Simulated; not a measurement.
# O3SrMn, PBE +U: a self-consistent calculation at fixed positions

Program: an electronic-structure code (development build), plane waves with its own PAW datasets. The cell is a known structure type with other elements put in, then strained and with its atoms displaced. It was generated, and needn't be a real material.

## Input

Lengths are in Å, energies in eV and positions fractional. Keys for the starting density, mixing and convergence are left out.

```yaml
crystal:
  lattice:
    - [4.012521, -0.013892, -0.169181]
    - [-0.013892, 4.05049, 0.084788]
    - [-0.169181, 0.084788, 3.880316]
  atoms:
    - { symbol: O, position: [0.507167, 0.006198, 0.005786] }
    - { symbol: O, position: [0.007721, 0.50597, 0.999716] }
    - { symbol: O, position: [0.007513, 0.999084, 0.507991] }
    - { symbol: Sr, position: [0.494338, 0.498468, 0.488557] }
    - { symbol: Mn, position: [0.99629, 0.9846, 0.001741] }
kpoints:
  mp_grid: { grid: [5, 5, 5], shift: [0.5, 0.5, 0.5] }
magnetization:
  spin_polarized: true
scf:
  occupations: { method: methfessel_paxton, width: 0.2047 }
hamiltonian:
  pseudopotentials: { kind: paw }
  xc: pbe
  hubbard:
    projectors: all-electron-ortho-atomic
    sites: [{ species: Mn, l: d, u_eff: 1.74 }]
basis:
  ecutwfc: 420
```

## Result

- Free energy: -9147.4674 eV per cell, -1829.4935 eV per atom (its zero depends on the PAW datasets)
- Energy extrapolated to zero smearing: -9147.4688 eV per cell
- Valence electrons: 43
- k-points at the start of the run: 63
- Spin: collinear
- Total spin moment of the cell: about 3.1 μB

Electrons near each atom are the smooth valence density's integral over a sphere (radii in Å: O 0.95, Sr 1.40, Mn 1.40). The spheres may overlap, only waves up to 11 Å⁻¹ are summed, and the values aren't ionic charges. The spin moments are the program's own, from other spheres that don't overlap.

| Atom | Electrons | Spin moment, μB |
|---|---|---|
| O 1 | 5.61 | -0.05 |
| O 2 | 5.62 | -0.04 |
| O 3 | 5.65 | -0.01 |
| Sr 4 | 8.02 | 0.01 |
| Mn 5 | 15.00 | 2.73 |

Eigenvalues of the Hubbard occupation matrices (spin up; spin down):

- Mn 5 3d: 0.53 0.57 0.99 0.99 0.99; 0.15 0.16 0.16 0.27 0.28

Long-wave Fourier components of the smooth valence density, as the integral over the cell of the density times exp(-iG·r), in electrons:

| h k l | d, Å | Re | Im |
|---|---|---|---|
| 0 1 0 | 4.048 | 10.7 | 1.11 |
| 1 0 0 | 4.001 | 10.7 | -0.21 |
| 0 0 1 | 3.867 | 10.7 | -0.48 |
| 1 0 -1 | 2.908 | 10.0 | -0.01 |
| 0 1 1 | 2.857 | 9.80 | 1.25 |
| 1 -1 0 | 2.852 | 9.79 | -0.78 |
| 1 1 0 | 2.840 | 9.75 | 1.96 |
| 0 1 -1 | 2.739 | 9.42 | 0.71 |
| 1 0 1 | 2.669 | 9.26 | 1.10 |
| 1 -1 -1 | 2.401 | -5.90 | -0.46 |
| 1 1 -1 | 2.323 | -5.57 | 1.69 |
| 1 1 1 | 2.256 | -5.16 | 1.63 |
| 1 -1 1 | 2.202 | -4.90 | -0.44 |
| 0 2 0 | 2.024 | 18.9 | 1.06 |

This state isn't known to be the ground state.
